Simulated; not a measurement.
# BrO2Dy2, PBE +U with spin-orbit coupling: a self-consistent calculation at fixed positions

Program: an electronic-structure code (development build), plane waves with its own PAW datasets. The cell is a crystal's, with a point defect. It was generated, and needn't be a real material.

## Input

Lengths are in Å, energies in eV and positions fractional. Keys for the starting density, mixing and convergence are left out.

```yaml
crystal:
  lattice:
    - [3.733226, -0.005851, -0.021793]
    - [-0.006516, 4.17253, -0.008675]
    - [-0.0534, -0.019087, 9.163639]
  atoms:
    - { symbol: Br, position: [0.25691, 0.225922, 0.143781] }
    - { symbol: O, position: [0.748094, 0.749472, 0.471895] }
    - { symbol: O, position: [0.259597, 0.243991, 0.521114] }
    - { symbol: Dy, position: [0.705091, 0.231654, 0.403451], spin: 5, spin_axis: [-0.00583, -0.00208, 0.99998] }
    - { symbol: Dy, position: [0.259543, 0.754784, 0.599555], spin: 5, spin_axis: [-0.00583, -0.00208, 0.99998] }
kpoints:
  mp_grid: { grid: [5, 4, 2], shift: [0.5, 0.0, 0.5] }
magnetization:
  noncollinear: true
  spin_orbit: true
scf:
  occupations: { method: cold, width: 0.2008 }
hamiltonian:
  pseudopotentials: { kind: paw_fr }
  xc: pbe
  hubbard:
    sites: [{ species: Dy, l: f, u_eff: 4.09 }]
    projectors: all-electron-ortho-atomic
basis:
  ecutwfc: 420
```

## Result

- Free energy: -25159.8966 eV per cell, -5031.9793 eV per atom (its zero depends on the PAW datasets)
- Energy extrapolated to zero smearing: -25159.8917 eV per cell
- Valence electrons: 59
- k-points at the start of the run: 40
- Spin: spinor wavefunctions
- Total spin moment of the cell: about (5.7, -0.5, 6.8) μB

Electrons near each atom are the smooth valence density's integral over a sphere (radii in Å: Br 1.40, O 0.95, Dy 1.40). The spheres may overlap, only waves up to 11 Å⁻¹ are summed, and the values aren't ionic charges. The spin moments are the program's own, under a smooth weight round each atom that overlaps its neighbours', so an atom can show some of a neighbour's spin and they needn't add up to the total.

| Atom | Electrons | Spin moment (x, y, z), μB |
|---|---|---|
| Br 1 | 6.07 | 0.00, 0.00, 0.00 |
| O 2 | 5.81 | 0.14, -0.01, 0.16 |
| O 3 | 5.84 | 0.18, -0.01, 0.19 |
| Dy 4 | 18.15 | 3.52, 0.03, 3.05 |
| Dy 5 | 18.14 | 2.05, -0.48, 3.62 |

Eigenvalues of the Hubbard occupation matrices (spin and orbital together):

- Dy 4 4f: 0.00 0.01 0.02 0.02 0.05 1.00 1.00 1.00 1.00 1.00 1.00 1.00 1.00 1.00
- Dy 5 4f: 0.00 0.00 0.01 0.01 0.51 0.99 0.99 1.00 1.00 1.00 1.00 1.00 1.00 1.00

Long-wave Fourier components of the smooth valence density, as its integral over the cell times exp(-iG·r), in electrons:

| h k l | d, Å | Re | Im |
|---|---|---|---|
| 0 0 1 | 9.163 | -38.0 | -5.12 |
| 0 0 2 | 4.582 | 19.9 | -4.70 |
| 0 1 0 | 4.173 | 3.09 | -4.29 |
| 0 1 -1 | 3.803 | 16.8 | -1.31 |
| 0 1 1 | 3.791 | -19.8 | -3.57 |
| 1 0 0 | 3.733 | -5.41 | -4.64 |
| 1 0 -1 | 3.471 | -10.1 | -3.60 |
| 1 0 1 | 3.443 | 18.3 | 0.01 |
| 0 1 -2 | 3.091 | -17.9 | -0.23 |
| 0 1 2 | 3.079 | 19.2 | 0.80 |
| 0 0 3 | 3.054 | -4.02 | -1.63 |
| 1 0 -2 | 2.911 | 26.5 | 3.14 |
| 1 0 2 | 2.878 | -29.7 | -1.48 |
| 1 -1 0 | 2.787 | -12.6 | -2.49 |

This state isn't known to be the ground state. An open f shell has many self-consistent states, and a run often ends in a higher one.
